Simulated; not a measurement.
# Hg4Er4, PBE: a self-consistent calculation at fixed positions

Program: an electronic-structure code (development build), plane waves with its own PAW datasets. The cell is disordered. It was generated, and needn't be a real material.

## Input

Lengths are in Å, energies in eV and positions fractional. Keys for the starting density, mixing and convergence are left out.

```yaml
crystal:
  lattice:
    - [5.731766, 0.997432, 0.711184]
    - [-1.064593, 5.919663, -0.086403]
    - [0.175052, 2.512865, 6.225109]
  atoms:
    - { symbol: Hg, position: [0.409972, 0.824604, 0.039602] }
    - { symbol: Hg, position: [0.856784, 0.155228, 0.084388] }
    - { symbol: Hg, position: [0.028346, 0.549445, 0.100851] }
    - { symbol: Hg, position: [0.311038, 0.569174, 0.46289] }
    - { symbol: Er, position: [0.820219, 0.703869, 0.462114] }
    - { symbol: Er, position: [0.87564, 0.12848, 0.652358] }
    - { symbol: Er, position: [0.436776, 0.355654, 0.897756] }
    - { symbol: Er, position: [0.423301, 0.097194, 0.427259] }
kpoints:
  mp_grid: { grid: [3, 3, 3], shift: [0.5, 0.0, 0.0] }
magnetization:
  spin_polarized: false
scf:
  occupations: { method: fermi_dirac }
  lower_state_search: "off"
hamiltonian:
  pseudopotentials: { kind: paw }
  xc: pbe
basis:
  ecutwfc: 420
```

## Result

- Free energy: -103598.5122 eV per cell, -12949.8140 eV per atom (its zero depends on the PAW datasets)
- Energy extrapolated to zero smearing: -103597.4259 eV per cell
- Valence electrons: 168
- k-points at the start of the run: 14
- Spin: not polarised

Electrons near each atom are the smooth valence density's integral over a sphere (radii in Å: Hg 1.40, Er 1.40). The spheres may overlap, only waves up to 11 Å⁻¹ are summed, and the values aren't ionic charges.

| Atom | Electrons |
|---|---|
| Hg 1 | 18.70 |
| Hg 2 | 18.76 |
| Hg 3 | 18.73 |
| Hg 4 | 18.78 |
| Er 5 | 20.10 |
| Er 6 | 20.05 |
| Er 7 | 20.06 |
| Er 8 | 20.04 |

Long-wave Fourier components of the smooth valence density, as the integral over the cell of the density times exp(-iG·r), in electrons:

| h k l | d, Å | Re | Im |
|---|---|---|---|
| 0 0 1 | 6.138 | -2.57 | -13.4 |
| 1 0 0 | 5.720 | -6.15 | -0.32 |
| 0 1 0 | 5.614 | -3.03 | -7.76 |
| 0 1 1 | 5.169 | 13.1 | -7.46 |
| 1 0 1 | 4.731 | -6.47 | -10.5 |
| 1 -1 0 | 4.189 | -14.5 | 18.1 |
| 1 1 1 | 4.053 | 12.5 | 14.3 |
| 1 1 0 | 3.846 | 1.98 | 21.5 |
| 1 0 -1 | 3.793 | 6.52 | -2.33 |
| 1 -1 -1 | 3.649 | -13.5 | -11.2 |
| 0 1 -1 | 3.555 | -24.6 | -13.9 |
| 1 -1 1 | 3.297 | -25.0 | 31.7 |
| 0 1 2 | 3.224 | -9.24 | 5.55 |
| 0 0 2 | 3.069 | 53.9 | -4.78 |

This state isn't known to be the ground state. Spin polarisation was switched off, and a magnetic state may lie much lower.
